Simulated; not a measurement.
# TmSe, a composed functional: a self-consistent calculation at fixed positions

Program: an electronic-structure code (development build), plane waves with its own PAW datasets. The cell is a known structure type with other elements put in, then strained and with its atoms displaced. It was generated, and needn't be a real material.

## Input

Lengths are in Å, energies in eV and positions fractional. Keys for the starting density, mixing and convergence are left out.

```yaml
crystal:
  lattice:
    - [-0.07845, 2.944756, 2.894549]
    - [2.860952, 0.050405, 2.765694]
    - [2.92944, 2.884389, -0.018083]
  atoms:
    - { symbol: Tm, position: [0.00317, 0.00444, 0.992738] }
    - { symbol: Se, position: [0.470576, 0.533011, 0.504207] }
kpoints:
  mp_grid: { grid: [5, 6, 5], shift: [0.5, 0.0, 0.0] }
magnetization:
  spin_polarized: false
scf:
  occupations: { method: fermi_dirac }
  lower_state_search: "off"
hamiltonian:
  pseudopotentials: { kind: paw }
  xc: { exchange: rpbe, correlation: lyp }
basis:
  ecutwfc: 420
```

## Result

- Free energy: -18391.8717 eV per cell, -9195.9359 eV per atom (its zero depends on the PAW datasets)
- Energy extrapolated to zero smearing: -18391.6969 eV per cell
- Valence electrons: 39
- k-points at the start of the run: 76
- Spin: not polarised

Electrons near each atom are the smooth valence density's integral over a sphere (radii in Å: Tm 1.40, Se 1.40). The spheres may overlap, only waves up to 11 Å⁻¹ are summed, and the values aren't ionic charges.

| Atom | Electrons |
|---|---|
| Tm 1 | 20.92 |
| Se 2 | 15.24 |

Long-wave Fourier components of the smooth valence density, as the integral over the cell of the density times exp(-iG·r), in electrons:

| h k l | d, Å | Re | Im |
|---|---|---|---|
| 1 0 0 | 3.437 | 5.28 | -2.54 |
| 0 0 1 | 3.341 | 5.03 | 1.08 |
| 1 1 1 | 3.315 | 5.05 | 0.54 |
| 0 1 0 | 3.236 | 5.25 | 1.92 |
| 0 1 1 | 2.932 | 26.2 | -2.23 |
| 1 0 1 | 2.888 | 26.1 | 2.09 |
| 1 1 0 | 2.835 | 25.9 | -0.97 |
| 1 0 -1 | 2.092 | 20.1 | 0.91 |
| 2 1 1 | 2.063 | 20.0 | 0.82 |
| 1 -1 0 | 2.059 | 19.4 | 3.16 |
| 1 1 2 | 2.055 | 19.9 | -0.08 |
| 1 2 1 | 1.988 | 19.1 | -2.30 |
| 0 1 -1 | 1.985 | 19.1 | -2.24 |
| 1 -1 -1 | 1.793 | 4.15 | -3.19 |

This state isn't known to be the ground state. Spin polarisation was switched off, and a magnetic state may lie much lower.
